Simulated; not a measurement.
# SO2H2, PBE: a self-consistent calculation at fixed positions

Program: an electronic-structure code (development build), plane waves with its own PAW datasets. The system is an isolated atom, molecule or cluster in a periodic box.

## Input

Lengths are in Å, energies in eV and positions fractional. Keys for the starting density, mixing and convergence are left out.

```yaml
crystal:
  lattice:
    - [14.44797, 0.0, 0.0]
    - [0.0, 14.44797, 0.0]
    - [0.0, 0.0, 14.44797]
  atoms:
    - { symbol: S, position: [0.5, 0.5, 0.5] }
    - { symbol: O, position: [0.59817388, 0.5, 0.568106217] }
    - { symbol: H, position: [0.586772578, 0.5, 0.634326407] }
    - { symbol: O, position: [0.40182612, 0.5, 0.568106217] }
    - { symbol: H, position: [0.413227422, 0.5, 0.634326407] }
kpoints:
  mp_grid: { grid: [1, 1, 1], shift: [0.0, 0.0, 0.0] }
magnetization:
  spin_polarized: false
scf:
  occupations: { method: gaussian, width: 0.12 }
  lower_state_search: "off"
hamiltonian:
  pseudopotentials: { kind: paw }
  xc: pbe
basis:
  ecutwfc: 420
```

## Result

- Free energy: -2065.6959 eV per cell, -413.1392 eV per atom (its zero depends on the PAW datasets)
- Energy extrapolated to zero smearing: -2065.6959 eV per cell
- Valence electrons: 20
- k-points at the start of the run: 1
- Spin: not polarised

Electrons near each atom are the smooth valence density's integral over a sphere (radii in Å: S 1.32, O 0.95, H 0.66). The spheres may overlap, only waves up to 11 Å⁻¹ are summed, and the values aren't ionic charges.

| Atom | Electrons |
|---|---|
| S 1 | 5.75 |
| O 2 | 5.83 |
| H 3 | 1.03 |
| O 4 | 5.83 |
| H 5 | 1.03 |

Long-wave Fourier components of the smooth valence density, as its integral over the cell times exp(-iG·r), in electrons:

| h k l | d, Å | Re | Im |
|---|---|---|---|
| 0 0 1 | 14.448 | -18.0 | 6.20 |
| 0 1 0 | 14.448 | -19.5 | 0.00 |
| 1 0 0 | 14.448 | -17.0 | 0.00 |
| 0 1 1 | 10.216 | 17.5 | -6.10 |
| 0 1 -1 | 10.216 | 17.5 | 6.10 |
| 1 0 1 | 10.216 | 15.4 | -5.00 |
| 1 0 -1 | 10.216 | 15.4 | 5.00 |
| 1 1 0 | 10.216 | 16.6 | 0.00 |
| 1 -1 0 | 10.216 | 16.6 | 0.00 |
| 1 1 1 | 8.341 | -15.0 | 4.92 |
| 1 1 -1 | 8.341 | -15.0 | -4.92 |
| 1 -1 1 | 8.341 | -15.0 | 4.92 |
| 1 -1 -1 | 8.341 | -15.0 | -4.92 |
| 0 0 2 | 7.224 | 12.8 | -10.3 |

This state isn't known to be the ground state.
